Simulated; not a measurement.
# RuCr, PBE: a self-consistent calculation at fixed positions

Program: an electronic-structure code (development build), plane waves with its own PAW datasets. The cell is a known structure type with other elements put in, then strained and with its atoms displaced. It was generated, and needn't be a real material.

## Input

Lengths are in Å, energies in eV and positions fractional. Keys for the starting density, mixing and convergence are left out.

```yaml
crystal:
  lattice:
    - [2.927443, 0.059275, 0.009548]
    - [0.059275, 2.917356, -0.009682]
    - [0.009548, -0.009682, 2.963963]
  atoms:
    - { symbol: Ru, position: [0.022544, 0.99593, 0.037309] }
    - { symbol: Cr, position: [0.527059, 0.489288, 0.479047] }
kpoints:
  mp_grid: { grid: [6, 6, 6], shift: [0.0, 0.0, 0.0] }
magnetization:
  spin_polarized: false
scf:
  occupations: { method: fermi_dirac }
  lower_state_search: "off"
hamiltonian:
  pseudopotentials: { kind: paw }
  xc: pbe
basis:
  ecutwfc: 420
```

## Result

- Free energy: -9255.9384 eV per cell, -4627.9692 eV per atom (its zero depends on the PAW datasets)
- Energy extrapolated to zero smearing: -9255.8812 eV per cell
- Valence electrons: 30
- k-points at the start of the run: 112
- Spin: not polarised

Electrons near each atom are the smooth valence density's integral over a sphere (radii in Å: Ru 1.40, Cr 1.40). The spheres may overlap, only waves up to 11 Å⁻¹ are summed, and the values aren't ionic charges.

| Atom | Electrons |
|---|---|
| Ru 1 | 15.51 |
| Cr 2 | 13.99 |

Long-wave Fourier components of the smooth valence density, as its integral over the cell times exp(-iG·r), in electrons:

| h k l | d, Å | Re | Im |
|---|---|---|---|
| 0 0 1 | 2.964 | 0.03 | -3.49 |
| 1 0 0 | 2.926 | 0.22 | 0.24 |
| 0 1 0 | 2.916 | 0.19 | -0.39 |
| 1 1 0 | 2.108 | 13.1 | -1.43 |
| 1 0 1 | 2.089 | 12.6 | -2.52 |
| 0 1 -1 | 2.086 | 12.8 | 1.13 |
| 1 0 -1 | 2.075 | 12.6 | -1.46 |
| 0 1 1 | 2.071 | 12.6 | 0.09 |
| 1 -1 0 | 2.025 | 12.2 | -2.53 |
| 1 1 -1 | 1.718 | -1.04 | 1.77 |
| 1 1 1 | 1.718 | -1.42 | -1.63 |
| 1 -1 1 | 1.679 | -1.49 | -1.03 |
| 1 -1 -1 | 1.665 | -0.87 | 2.14 |
| 0 0 2 | 1.482 | 6.81 | -0.21 |

This state isn't known to be the ground state.
